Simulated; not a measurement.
# BiO8Be2Ag, r2SCAN: a self-consistent calculation at fixed positions

Program: an electronic-structure code (development build), plane waves with its own PAW datasets. The cell is a known structure type with other elements put in, then strained and with its atoms displaced. It was generated, and needn't be a real material.

## Input

Lengths are in Å, energies in eV and positions fractional. Keys for the starting density, mixing and convergence are left out.

```yaml
crystal:
  lattice:
    - [-0.085216, 5.020666, -0.010472]
    - [4.882218, -0.085216, 0.072232]
    - [2.314271, 2.479936, -5.964852]
  atoms:
    - { symbol: Bi, position: [0.50065, 0.474701, 0.022086] }
    - { symbol: O, position: [0.184425, 0.360802, 0.845781] }
    - { symbol: O, position: [0.654299, 0.046366, 0.138441] }
    - { symbol: O, position: [0.926958, 0.838037, 0.874597] }
    - { symbol: O, position: [0.187153, 0.799273, 0.166868] }
    - { symbol: Be, position: [0.011541, 0.014362, 0.001136] }
    - { symbol: O, position: [0.741372, 0.42604, 0.6454] }
    - { symbol: O, position: [0.59167, 0.394643, 0.335541] }
    - { symbol: O, position: [0.556803, 0.924819, 0.679493] }
    - { symbol: O, position: [0.084906, 0.221644, 0.315753] }
    - { symbol: Ag, position: [0.244096, 0.745011, 0.480882] }
    - { symbol: Be, position: [0.735109, 0.249103, 0.505039] }
kpoints:
  mp_grid: { grid: [4, 4, 3], shift: [0.5, 0.0, 0.5] }
magnetization:
  spin_polarized: false
scf:
  occupations: { method: gaussian, width: 0.026 }
  lower_state_search: "off"
hamiltonian:
  pseudopotentials: { kind: paw }
  xc: r2scan
basis:
  ecutwfc: 500
```

## Result

- Free energy: -24733.0469 eV per cell, -2061.0872 eV per atom (its zero depends on the PAW datasets)
- Energy extrapolated to zero smearing: -24733.0452 eV per cell
- Valence electrons: 86
- k-points at the start of the run: 24
- Spin: not polarised

Electrons near each atom are the smooth valence density's integral over a sphere (radii in Å: Bi 1.40, O 0.95, Be 1.31, Ag 1.40). The spheres may overlap, only waves up to 11 Å⁻¹ are summed, and the values aren't ionic charges.

| Atom | Electrons |
|---|---|
| Bi 1 | 12.46 |
| O 2 | 5.45 |
| O 3 | 5.46 |
| O 4 | 5.48 |
| O 5 | 5.45 |
| Be 6 | 3.85 |
| O 7 | 5.50 |
| O 8 | 5.52 |
| O 9 | 5.41 |
| O 10 | 5.44 |
| Ag 11 | 17.62 |
| Be 12 | 4.71 |

Long-wave Fourier components of the smooth valence density, as its integral over the cell times exp(-iG·r), in electrons:

| h k l | d, Å | Re | Im |
|---|---|---|---|
| 0 0 1 | 5.994 | -2.10 | -4.61 |
| 1 0 1 | 4.635 | -10.0 | 11.2 |
| 1 0 0 | 4.624 | -8.43 | -10.2 |
| 0 1 0 | 4.565 | -7.25 | 8.19 |
| 0 1 1 | 4.474 | -4.98 | -10.7 |
| 1 -1 0 | 3.560 | -6.60 | -1.73 |
| 1 1 1 | 3.439 | -7.29 | -2.40 |
| 0 1 -1 | 3.136 | 1.24 | -6.66 |
| 1 0 2 | 3.131 | 4.15 | 1.29 |
| 1 0 -1 | 3.121 | 2.90 | 6.25 |
| 1 -1 1 | 3.092 | 19.4 | 4.09 |
| 0 1 2 | 3.049 | -4.44 | 7.92 |
| 1 -1 -1 | 3.030 | 23.9 | -0.56 |
| 1 1 0 | 3.007 | 21.1 | 4.14 |

This state isn't known to be the ground state.
